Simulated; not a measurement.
# Tb2As2, PBE +U: a self-consistent calculation at fixed positions

Program: an electronic-structure code (development build), plane waves with its own PAW datasets. The cell is a known structure type with other elements put in, at an estimated volume. It was generated, and needn't be a real material.

## Input

Lengths are in Å, energies in eV and positions fractional. Keys for the starting density, mixing and convergence are left out.

```yaml
crystal:
  lattice:
    - [5.81130308, 2.90565154, 2.90565154]
    - [2.90565154, 5.81130308, 2.90565154]
    - [2.90565154, 2.90565154, 5.81130308]
  atoms:
    - { symbol: Tb, position: [0.0, 0.0, 0.0], spin: 6.0 }
    - { symbol: Tb, position: [0.5, 0.5, 0.5], spin: -6.0 }
    - { symbol: As, position: [0.25, 0.25, 0.25] }
    - { symbol: As, position: [0.75, 0.75, 0.75] }
kpoints:
  mp_grid: { grid: [5, 5, 5], shift: [0.5, 0.5, 0.5] }
magnetization:
  spin_polarized: true
scf:
  occupations: { method: fermi_dirac, width: 0.0609 }
hamiltonian:
  pseudopotentials: { kind: paw }
  xc: pbe
  hubbard:
    projectors: all-electron-ortho-atomic
    sites: [{ species: Tb, l: f, u_eff: 6.59 }]
basis:
  ecutwfc: 420
```

## Result

- Free energy: -29605.0350 eV per cell, -7401.2587 eV per atom (its zero depends on the PAW datasets)
- Energy extrapolated to zero smearing: -29605.0310 eV per cell
- Valence electrons: 68
- k-points at the start of the run: 19
- Spin: collinear
- Total spin moment of the cell: about 0.0 μB

Electrons near each atom are the smooth valence density's integral over a sphere (radii in Å: Tb 1.40, As 1.40). The spheres may overlap, only waves up to 11 Å⁻¹ are summed, and the values aren't ionic charges. The spin moments are the program's own, from other spheres that don't overlap.

| Atom | Electrons | Spin moment, μB |
|---|---|---|
| Tb 1 | 16.67 | 6.04 |
| Tb 2 | 16.67 | -6.04 |
| As 3 | 14.25 | 0.00 |
| As 4 | 14.25 | 0.00 |

Long-wave Fourier components of the smooth valence density, as its integral over the cell times exp(-iG·r), in electrons:

| h k l | d, Å | Re | Im |
|---|---|---|---|
| 0 1 1 | 3.355 | 3.11 | 0.00 |
| 1 0 1 | 3.355 | 3.11 | 0.00 |
| 1 1 0 | 3.355 | 3.11 | 0.00 |
| 2 2 2 | 3.355 | 3.11 | 0.00 |
| 1 1 2 | 2.906 | 42.1 | 0.00 |
| 1 2 1 | 2.906 | 42.1 | 0.00 |
| 2 1 1 | 2.906 | 42.1 | 0.00 |
| 3 3 2 | 2.055 | 30.3 | 0.00 |
| 0 1 -1 | 2.055 | 30.3 | 0.00 |
| 1 0 -1 | 2.055 | 30.3 | 0.00 |
| 1 -1 0 | 2.055 | 30.3 | 0.00 |
| 3 2 3 | 2.055 | 30.3 | 0.00 |
| 2 3 3 | 2.055 | 30.3 | 0.00 |
| 3 2 1 | 1.752 | 0.23 | 0.00 |

This state isn't known to be the ground state. An open f shell has many self-consistent states, and a run often ends in a higher one.
